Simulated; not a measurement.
# Er2Ir4, r2SCAN +U: a self-consistent calculation at fixed positions

Program: an electronic-structure code (development build), plane waves with its own PAW datasets. The cell is a crystal's, with a point defect. It was generated, and needn't be a real material.

## Input

Lengths are in Å, energies in eV and positions fractional. Keys for the starting density, mixing and convergence are left out.

```yaml
crystal:
  lattice:
    - [-0.084434, 3.925456, 3.931802]
    - [3.723413, -0.040942, 3.888311]
    - [3.523646, 3.682198, 0.158824]
  atoms:
    - { symbol: Er, position: [0.020818, 0.023619, 0.010986] }
    - { symbol: Ir, position: [0.253797, 0.306439, 0.230518] }
    - { symbol: Ir, position: [0.621621, 0.614358, 0.593897] }
    - { symbol: Er, position: [0.113107, 0.638238, 0.663285] }
    - { symbol: Ir, position: [0.64297, 0.579491, 0.148618] }
    - { symbol: Ir, position: [0.600791, 0.141258, 0.678998] }
kpoints:
  mp_grid: { grid: [4, 4, 5], shift: [0.5, 0.0, 0.0] }
magnetization:
  spin_polarized: true
scf:
  occupations: { method: fermi_dirac, width: 0.0848 }
hamiltonian:
  pseudopotentials: { kind: paw }
  xc: r2scan
  hubbard:
    projectors: all-electron-ortho-atomic
    sites:
      - { species: Er, l: f, u_eff: 7.32 }
      - { species: Ir, l: d, u_eff: 3.1 }
basis:
  ecutwfc: 500
```

## Result

- Free energy: -71984.5318 eV per cell, -11997.4220 eV per atom (its zero depends on the PAW datasets)
- Energy extrapolated to zero smearing: -71984.4931 eV per cell
- Valence electrons: 112
- k-points at the start of the run: 40
- Spin: collinear
- Total spin moment of the cell: about -4.4 μB

Electrons near each atom are the smooth valence density's integral over a sphere (radii in Å: Er 1.40, Ir 1.40). The spheres may overlap, only waves up to 11 Å⁻¹ are summed, and the values aren't ionic charges. The spin moments are the program's own, from other spheres that don't overlap.

| Atom | Electrons | Spin moment, μB |
|---|---|---|
| Er 1 | 19.84 | -3.10 |
| Ir 2 | 15.83 | 0.93 |
| Ir 3 | 16.39 | 0.45 |
| Er 4 | 20.38 | -3.07 |
| Ir 5 | 16.48 | 0.37 |
| Ir 6 | 16.33 | 0.17 |

Long-wave Fourier components of the smooth valence density, as its integral over the cell times exp(-iG·r), in electrons:

| h k l | d, Å | Re | Im |
|---|---|---|---|
| 1 0 0 | 4.492 | 1.95 | 0.33 |
| 0 1 0 | 4.433 | -11.8 | 3.20 |
| 1 1 1 | 4.357 | -9.63 | -6.50 |
| 0 0 1 | 4.122 | 1.21 | 9.18 |
| 1 1 0 | 3.825 | 7.15 | 4.55 |
| 1 0 1 | 3.812 | 10.2 | -0.29 |
| 0 1 1 | 3.656 | 5.52 | -5.04 |
| 2 1 1 | 2.777 | 17.1 | -11.3 |
| 1 -1 0 | 2.747 | 17.3 | -5.08 |
| 1 2 1 | 2.689 | 23.3 | -12.7 |
| 0 1 -1 | 2.629 | 25.9 | -9.81 |
| 1 0 -1 | 2.599 | 16.4 | -3.76 |
| 1 1 2 | 2.543 | 22.1 | -20.0 |
| 2 0 1 | 2.371 | 22.2 | 19.8 |

This state isn't known to be the ground state. An open f shell has many self-consistent states, and a run often ends in a higher one.
